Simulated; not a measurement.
# NaO2Cr, r2SCAN: a self-consistent calculation at fixed positions

Program: an electronic-structure code (development build), plane waves with its own PAW datasets. The cell is a known structure type with other elements put in, then strained and with its atoms displaced. It was generated, and needn't be a real material.

## Input

Lengths are in Å, energies in eV and positions fractional. Keys for the starting density, mixing and convergence are left out.

```yaml
crystal:
  lattice:
    - [2.721675, -0.024625, -0.021793]
    - [-1.382163, 2.378599, -0.010334]
    - [-1.410641, 0.753047, 5.353869]
  atoms:
    - { symbol: Na, position: [0.034903, 0.034009, 0.011101] }
    - { symbol: O, position: [0.269519, 0.838605, 0.660219] }
    - { symbol: O, position: [0.796493, 0.274757, 0.32053] }
    - { symbol: Cr, position: [0.46832, 0.447383, 0.492519] }
kpoints:
  mp_grid: { grid: [8, 8, 4], shift: [0.0, 0.0, 0.5] }
magnetization:
  spin_polarized: false
scf:
  occupations: { method: gaussian, width: 0.1262 }
  lower_state_search: "off"
hamiltonian:
  pseudopotentials: { kind: paw }
  xc: r2scan
basis:
  ecutwfc: 500
```

## Result

- Free energy: -6007.4872 eV per cell, -1501.8718 eV per atom (its zero depends on the PAW datasets)
- Energy extrapolated to zero smearing: -6007.4678 eV per cell
- Valence electrons: 35
- k-points at the start of the run: 128
- Spin: not polarised

Electrons near each atom are the smooth valence density's integral over a sphere (radii in Å: Na 1.40, O 0.95, Cr 1.40). The spheres may overlap, only waves up to 11 Å⁻¹ are summed, and the values aren't ionic charges.

| Atom | Electrons |
|---|---|
| Na 1 | 8.63 |
| O 2 | 6.05 |
| O 3 | 6.04 |
| Cr 4 | 16.74 |

Long-wave Fourier components of the smooth valence density, as the integral over the cell of the density times exp(-iG·r), in electrons:

| h k l | d, Å | Re | Im |
|---|---|---|---|
| 0 0 1 | 5.349 | -9.49 | -1.46 |
| 0 0 2 | 2.674 | 10.3 | -0.62 |
| 1 -1 -1 | 2.354 | -0.19 | 1.91 |
| 0 1 0 | 2.347 | -0.24 | -4.35 |
| 1 0 0 | 2.308 | -1.24 | -2.92 |
| 1 -1 0 | 2.276 | 6.53 | -2.09 |
| 1 0 -1 | 2.261 | 6.91 | 2.05 |
| 0 1 1 | 2.258 | 6.03 | 3.19 |
| 0 1 -1 | 2.054 | 16.5 | -0.83 |
| 1 -1 -2 | 2.050 | 16.8 | -0.67 |
| 1 0 1 | 2.002 | 16.7 | -0.64 |
| 1 0 -2 | 1.912 | 3.15 | -2.60 |
| 1 -1 1 | 1.906 | 2.77 | 1.03 |
| 0 1 2 | 1.888 | 3.07 | -5.32 |

This state isn't known to be the ground state. Spin polarisation was switched off, and a magnetic state may lie much lower.
